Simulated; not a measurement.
# Li4Dy4O8, r2SCAN: a self-consistent calculation at fixed positions

Program: an electronic-structure code (development build), plane waves with its own PAW datasets. The cell is strained, with displaced atoms. It was generated, and needn't be a real material.

## Input

Lengths are in Å, energies in eV and positions fractional. Keys for the starting density, mixing and convergence are left out.

```yaml
crystal:
  lattice:
    - [6.12597, 0.033252, -0.017685]
    - [0.033011, 6.184514, 0.033095]
    - [-3.04703, 0.013038, 5.362698]
  atoms:
    - { symbol: Li, position: [0.247448, 0.620337, 0.999216] }
    - { symbol: Li, position: [0.755687, 0.129845, 0.509608] }
    - { symbol: Li, position: [0.751736, 0.382085, 0.99993] }
    - { symbol: Li, position: [0.234499, 0.878286, 0.502533] }
    - { symbol: Dy, position: [0.235115, 0.123351, 0.002336] }
    - { symbol: Dy, position: [0.749643, 0.627486, 0.491293] }
    - { symbol: Dy, position: [0.749477, 0.872219, 0.997905] }
    - { symbol: Dy, position: [0.243308, 0.37041, 0.501905] }
    - { symbol: O, position: [0.997867, 0.14655, 0.20246] }
    - { symbol: O, position: [0.995161, 0.657647, 0.296244] }
    - { symbol: O, position: [0.992232, 0.852219, 0.783287] }
    - { symbol: O, position: [0.006315, 0.351683, 0.701196] }
    - { symbol: O, position: [0.445398, 0.093922, 0.741172] }
    - { symbol: O, position: [0.54827, 0.608506, 0.749085] }
    - { symbol: O, position: [0.555772, 0.90731, 0.257477] }
    - { symbol: O, position: [0.44808, 0.398048, 0.245412] }
kpoints:
  mp_grid: { grid: [4, 3, 4], shift: [0.5, 0.0, 0.0] }
magnetization:
  spin_polarized: false
scf:
  occupations: { method: fermi_dirac }
  lower_state_search: standard
hamiltonian:
  pseudopotentials: { kind: paw }
  xc: r2scan
basis:
  ecutwfc: 500
```

## Result

- Free energy: -47849.2373 eV per cell, -2990.5773 eV per atom (its zero depends on the PAW datasets)
- Energy extrapolated to zero smearing: -47848.7660 eV per cell
- Valence electrons: 140
- k-points at the start of the run: 24
- Spin: not polarised

Electrons near each atom are the smooth valence density's integral over a sphere (radii in Å: Li 1.40, Dy 1.40, O 0.95). The spheres may overlap, only waves up to 11 Å⁻¹ are summed, and the values aren't ionic charges.

| Atom | Electrons |
|---|---|
| Li 1 | 3.05 |
| Li 2 | 3.10 |
| Li 3 | 3.03 |
| Li 4 | 3.19 |
| Dy 5 | 18.05 |
| Dy 6 | 18.07 |
| Dy 7 | 18.10 |
| Dy 8 | 18.03 |
| O 9 | 5.74 |
| O 10 | 5.75 |
| O 11 | 5.73 |
| O 12 | 5.75 |
| O 13 | 5.73 |
| O 14 | 5.72 |
| O 15 | 5.73 |
| O 16 | 5.72 |

Long-wave Fourier components of the smooth valence density, as the integral over the cell of the density times exp(-iG·r), in electrons:

| h k l | d, Å | Re | Im |
|---|---|---|---|
| 0 1 0 | 6.184 | 1.19 | 0.50 |
| 0 0 1 | 5.354 | -0.94 | -0.44 |
| 1 0 0 | 5.317 | 3.75 | 0.31 |
| 1 0 -1 | 5.317 | -0.56 | 0.09 |
| 0 1 1 | 4.070 | 38.6 | 0.56 |
| 1 1 0 | 4.061 | -40.8 | -1.43 |
| 1 1 -1 | 4.040 | 0.40 | -0.88 |
| 0 1 -1 | 4.026 | 38.5 | -0.35 |
| 1 -1 -1 | 4.024 | 1.14 | 1.53 |
| 1 -1 0 | 4.003 | 41.9 | 1.26 |
| 0 2 0 | 3.092 | -0.92 | 0.02 |
| 1 0 1 | 3.084 | 1.26 | 0.14 |
| 1 0 -2 | 3.084 | 6.71 | 0.36 |
| 2 0 -1 | 3.063 | -0.38 | -1.53 |

This state isn't known to be the ground state. Spin polarisation was switched off, and a magnetic state may lie much lower.
